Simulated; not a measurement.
# Ce8Dy4, PBE: a self-consistent calculation at fixed positions

Program: an electronic-structure code (development build), plane waves with its own PAW datasets. The cell is a known structure type with other elements put in, at an estimated volume. It was generated, and needn't be a real material.

## Input

Lengths are in Å, energies in eV and positions fractional. Keys for the starting density, mixing and convergence are left out.

```yaml
crystal:
  lattice:
    - [4.36209903, 4.36209903, 8.72419805]
    - [-4.36209903, 4.36209903, 0.0]
    - [4.36209903, 4.36209903, 0.0]
  atoms:
    - { symbol: Ce, position: [0.125, 0.5, 0.625] }
    - { symbol: Ce, position: [0.625, 0.0, 0.625] }
    - { symbol: Ce, position: [0.375, 0.75, 0.625] }
    - { symbol: Ce, position: [0.875, 0.25, 0.625] }
    - { symbol: Ce, position: [0.125, 0.5, 0.125] }
    - { symbol: Ce, position: [0.625, 0.0, 0.125] }
    - { symbol: Ce, position: [0.375, 0.25, 0.625] }
    - { symbol: Ce, position: [0.875, 0.75, 0.625] }
    - { symbol: Dy, position: [0.0, 0.0, 0.0] }
    - { symbol: Dy, position: [0.5, 0.5, 0.0] }
    - { symbol: Dy, position: [0.25, 0.0, 0.25] }
    - { symbol: Dy, position: [0.75, 0.5, 0.25] }
kpoints:
  mp_grid: { grid: [2, 3, 4], shift: [0.5, 0.5, 0.0] }
magnetization:
  spin_polarized: true
scf:
  occupations: { method: gaussian, width: 0.0478 }
hamiltonian:
  pseudopotentials: { kind: paw }
  xc: pbe
basis:
  ecutwfc: 420
```

## Result

- Free energy: -95023.2728 eV per cell, -7918.6061 eV per atom (its zero depends on the PAW datasets)
- Energy extrapolated to zero smearing: -95023.2399 eV per cell
- Valence electrons: 176
- k-points at the start of the run: 12 (the crystal's symmetry wasn't imposed)
- Spin: collinear
- Total spin moment of the cell: about -5.2 μB

Electrons near each atom are the smooth valence density's integral over a sphere (radii in Å: Ce 1.40, Dy 1.40). The spheres may overlap, only waves up to 11 Å⁻¹ are summed, and the values aren't ionic charges. The spin moments are the program's own, from other spheres that don't overlap.

| Atom | Electrons | Spin moment, μB |
|---|---|---|
| Ce 1 | 9.71 | -0.56 |
| Ce 2 | 9.71 | -0.51 |
| Ce 3 | 9.72 | -0.53 |
| Ce 4 | 9.72 | -0.54 |
| Ce 5 | 9.71 | -0.56 |
| Ce 6 | 9.71 | -0.51 |
| Ce 7 | 9.72 | -0.54 |
| Ce 8 | 9.72 | -0.53 |
| Dy 9 | 17.83 | 4.71 |
| Dy 10 | 17.83 | -4.71 |
| Dy 11 | 17.83 | 4.71 |
| Dy 12 | 17.83 | -4.71 |

Long-wave Fourier components of the smooth valence density, as its integral over the cell times exp(-iG·r), in electrons:

| h k l | d, Å | Re | Im |
|---|---|---|---|
| 0 0 1 | 5.037 | 9.23 | -9.23 |
| 1 1 0 | 5.037 | 9.23 | -9.23 |
| 1 -1 0 | 5.037 | 9.23 | -9.23 |
| 2 0 1 | 5.037 | 9.23 | 9.23 |
| 0 2 0 | 3.084 | 51.7 | 0.00 |
| 2 0 2 | 3.084 | 51.7 | 0.00 |
| 1 1 -1 | 3.084 | 51.6 | 0.00 |
| 1 -1 -1 | 3.084 | 51.6 | 0.00 |
| 3 1 1 | 3.084 | 51.6 | 0.00 |
| 3 -1 1 | 3.084 | 51.6 | 0.00 |
| 3 0 0 | 2.908 | -0.02 | -0.02 |
| 0 2 1 | 2.630 | 32.5 | -32.5 |
| 0 2 -1 | 2.630 | 32.5 | 32.5 |
| 1 1 2 | 2.630 | 32.5 | 32.5 |

A later search on this cell and these settings reached a state 4.9 meV per atom lower, so the state above isn't the ground state. An open f shell has many self-consistent states, and a run often ends in a higher one.
